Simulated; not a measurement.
# ZnH3, revPBE: a self-consistent calculation at fixed positions

Program: an electronic-structure code (development build), plane waves with its own PAW datasets. The system is an isolated atom, molecule or cluster in a periodic box.

## Input

Lengths are in Å, energies in eV and positions fractional. Keys for the starting density, mixing and convergence are left out.

```yaml
crystal:
  lattice:
    - [12.516744, 0.0, 0.0]
    - [0.0, 12.516744, 0.0]
    - [0.0, 0.0, 12.516744]
  atoms:
    - { symbol: Zn, position: [0.5, 0.5, 0.5] }
    - { symbol: H, position: [0.613970411, 0.5, 0.5] }
    - { symbol: H, position: [0.443014794, 0.598701271, 0.5] }
    - { symbol: H, position: [0.443014794, 0.401298729, 0.5] }
kpoints:
  mp_grid: { grid: [1, 1, 1], shift: [0.0, 0.0, 0.0] }
magnetization:
  spin_polarized: false
scf:
  occupations: { method: fermi_dirac }
  lower_state_search: "off"
hamiltonian:
  pseudopotentials: { kind: paw }
  xc: revpbe
basis:
  ecutwfc: 420
```

## Result

- Free energy: -3366.5484 eV per cell, -841.6371 eV per atom (its zero depends on the PAW datasets)
- Energy extrapolated to zero smearing: -3366.4359 eV per cell
- Valence electrons: 15
- k-points at the start of the run: 1
- Spin: not polarised

Electrons near each atom are the smooth valence density's integral over a sphere (radii in Å: Zn 1.40, H 0.66). The spheres may overlap, only waves up to 11 Å⁻¹ are summed, and the values aren't ionic charges.

| Atom | Electrons |
|---|---|
| Zn 1 | 11.87 |
| H 2 | 0.70 |
| H 3 | 0.70 |
| H 4 | 0.70 |

Long-wave Fourier components of the smooth valence density, as its integral over the cell times exp(-iG·r), in electrons:

| h k l | d, Å | Re | Im |
|---|---|---|---|
| 0 0 1 | 12.517 | -14.6 | 0.00 |
| 0 1 0 | 12.517 | -14.2 | 0.00 |
| 1 0 0 | 12.517 | -14.2 | -0.05 |
| 0 1 1 | 8.851 | 13.9 | 0.00 |
| 0 1 -1 | 8.851 | 13.9 | 0.00 |
| 1 0 1 | 8.851 | 13.9 | 0.05 |
| 1 0 -1 | 8.851 | 13.9 | 0.05 |
| 1 1 0 | 8.851 | 13.5 | -0.09 |
| 1 -1 0 | 8.851 | 13.5 | -0.09 |
| 1 1 1 | 7.226 | -13.2 | 0.09 |
| 1 1 -1 | 7.226 | -13.2 | 0.09 |
| 1 -1 1 | 7.226 | -13.2 | 0.09 |
| 1 -1 -1 | 7.226 | -13.2 | 0.09 |
| 0 0 2 | 6.258 | 13.7 | 0.00 |

This state isn't known to be the ground state.
